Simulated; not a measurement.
# Pd3LuB, r2SCAN: a self-consistent calculation at fixed positions

Program: an electronic-structure code (development build), plane waves with its own PAW datasets. The cell is strained, with displaced atoms. It was generated, and needn't be a real material.

## Input

Lengths are in Å, energies in eV and positions fractional. Keys for the starting density, mixing and convergence are left out.

```yaml
crystal:
  lattice:
    - [4.064461, 0.019108, 0.026493]
    - [0.019108, 4.07368, -0.006451]
    - [0.026493, -0.006451, 4.111153]
  atoms:
    - { symbol: Pd, position: [0.996837, 0.502655, 0.536532] }
    - { symbol: Pd, position: [0.447195, 0.076611, 0.505839] }
    - { symbol: Pd, position: [0.510771, 0.511737, 0.026573] }
    - { symbol: Lu, position: [0.974238, 0.014892, 0.014703] }
    - { symbol: B, position: [0.508956, 0.494701, 0.481774] }
kpoints:
  mp_grid: { grid: [5, 5, 5], shift: [0.0, 0.5, 0.0] }
magnetization:
  spin_polarized: false
scf:
  occupations: { method: fermi_dirac }
  lower_state_search: "off"
hamiltonian:
  pseudopotentials: { kind: paw }
  xc: r2scan
basis:
  ecutwfc: 500
```

## Result

- Free energy: -35858.4515 eV per cell, -7171.6903 eV per atom (its zero depends on the PAW datasets)
- Energy extrapolated to zero smearing: -35858.4077 eV per cell
- Valence electrons: 82
- k-points at the start of the run: 63
- Spin: not polarised

Electrons near each atom are the smooth valence density's integral over a sphere (radii in Å: Pd 1.40, Lu 1.40, B 1.15). The spheres may overlap, only waves up to 11 Å⁻¹ are summed, and the values aren't ionic charges.

| Atom | Electrons |
|---|---|
| Pd 1 | 17.88 |
| Pd 2 | 18.04 |
| Pd 3 | 17.88 |
| Lu 4 | 23.01 |
| B 5 | 4.18 |

Long-wave Fourier components of the smooth valence density, as its integral over the cell times exp(-iG·r), in electrons:

| h k l | d, Å | Re | Im |
|---|---|---|---|
| 0 0 1 | 4.111 | 3.97 | -0.70 |
| 0 1 0 | 4.074 | 2.19 | -7.22 |
| 1 0 0 | 4.064 | 4.41 | -0.02 |
| 1 0 1 | 2.909 | 6.79 | 9.64 |
| 0 1 -1 | 2.898 | 7.66 | 6.12 |
| 1 1 0 | 2.891 | 6.72 | 1.17 |
| 0 1 1 | 2.889 | 7.93 | 2.71 |
| 1 0 -1 | 2.872 | 5.82 | 4.10 |
| 1 -1 0 | 2.864 | 9.73 | -4.47 |
| 1 1 1 | 2.372 | 40.7 | -7.14 |
| 1 -1 1 | 2.362 | 38.2 | 5.58 |
| 1 1 -1 | 2.357 | 40.8 | 3.74 |
| 1 -1 -1 | 2.337 | 36.5 | 16.0 |
| 0 0 2 | 2.055 | 35.0 | -8.71 |

This state isn't known to be the ground state.
